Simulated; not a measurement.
# Cu2B2Sr, r2SCAN: a self-consistent calculation at fixed positions

Program: an electronic-structure code (development build), plane waves with its own PAW datasets. The cell is a known structure type with other elements put in, at an estimated volume. It was generated, and needn't be a real material.

## Input

Lengths are in Å, energies in eV and positions fractional. Keys for the starting density, mixing and convergence are left out.

```yaml
crystal:
  lattice:
    - [0.0, 3.87900015, 0.0]
    - [3.87900015, 0.0, 0.0]
    - [1.93949958, 1.93949958, -4.61785737]
  atoms:
    - { symbol: Cu, position: [0.75, 0.25, 0.5] }
    - { symbol: Cu, position: [0.25, 0.75, 0.5] }
    - { symbol: B, position: [0.379, 0.379, 0.242] }
    - { symbol: B, position: [0.621, 0.621, 0.758] }
    - { symbol: Sr, position: [0.0, 0.0, 0.0] }
kpoints:
  mp_grid: { grid: [5, 5, 4], shift: [0.5, 0.5, 0.0] }
magnetization:
  spin_polarized: false
scf:
  occupations: { method: cold, width: 0.1422 }
  lower_state_search: "off"
hamiltonian:
  pseudopotentials: { kind: paw }
  xc: r2scan
basis:
  ecutwfc: 500
```

## Result

- Free energy: -17129.0977 eV per cell, -3425.8195 eV per atom (its zero depends on the PAW datasets)
- Energy extrapolated to zero smearing: -17129.0941 eV per cell
- Valence electrons: 54
- k-points at the start of the run: 33
- Spin: not polarised

Electrons near each atom are the smooth valence density's integral over a sphere (radii in Å: Cu 1.40, B 1.15, Sr 1.40). The spheres may overlap, only waves up to 11 Å⁻¹ are summed, and the values aren't ionic charges.

| Atom | Electrons |
|---|---|
| Cu 1 | 18.78 |
| Cu 2 | 18.78 |
| B 3 | 2.57 |
| B 4 | 2.57 |
| Sr 5 | 8.24 |

Long-wave Fourier components of the smooth valence density, as its integral over the cell times exp(-iG·r), in electrons:

| h k l | d, Å | Re | Im |
|---|---|---|---|
| 0 0 1 | 4.618 | -26.5 | 0.00 |
| 0 1 0 | 3.576 | 3.12 | 0.00 |
| 0 1 1 | 3.576 | 3.12 | 0.00 |
| 1 0 0 | 3.576 | 3.12 | 0.00 |
| 1 0 1 | 3.576 | 3.12 | 0.00 |
| 1 1 1 | 2.743 | -21.5 | 0.00 |
| 1 -1 0 | 2.743 | -21.5 | 0.00 |
| 0 1 2 | 2.411 | 4.48 | 0.00 |
| 1 0 2 | 2.411 | 4.48 | 0.00 |
| 0 1 -1 | 2.411 | 4.48 | 0.00 |
| 1 0 -1 | 2.411 | 4.48 | 0.00 |
| 1 1 2 | 2.358 | 28.9 | 0.00 |
| 1 1 0 | 2.358 | 28.9 | 0.00 |
| 1 -1 1 | 2.358 | 28.9 | 0.00 |

This state isn't known to be the ground state.
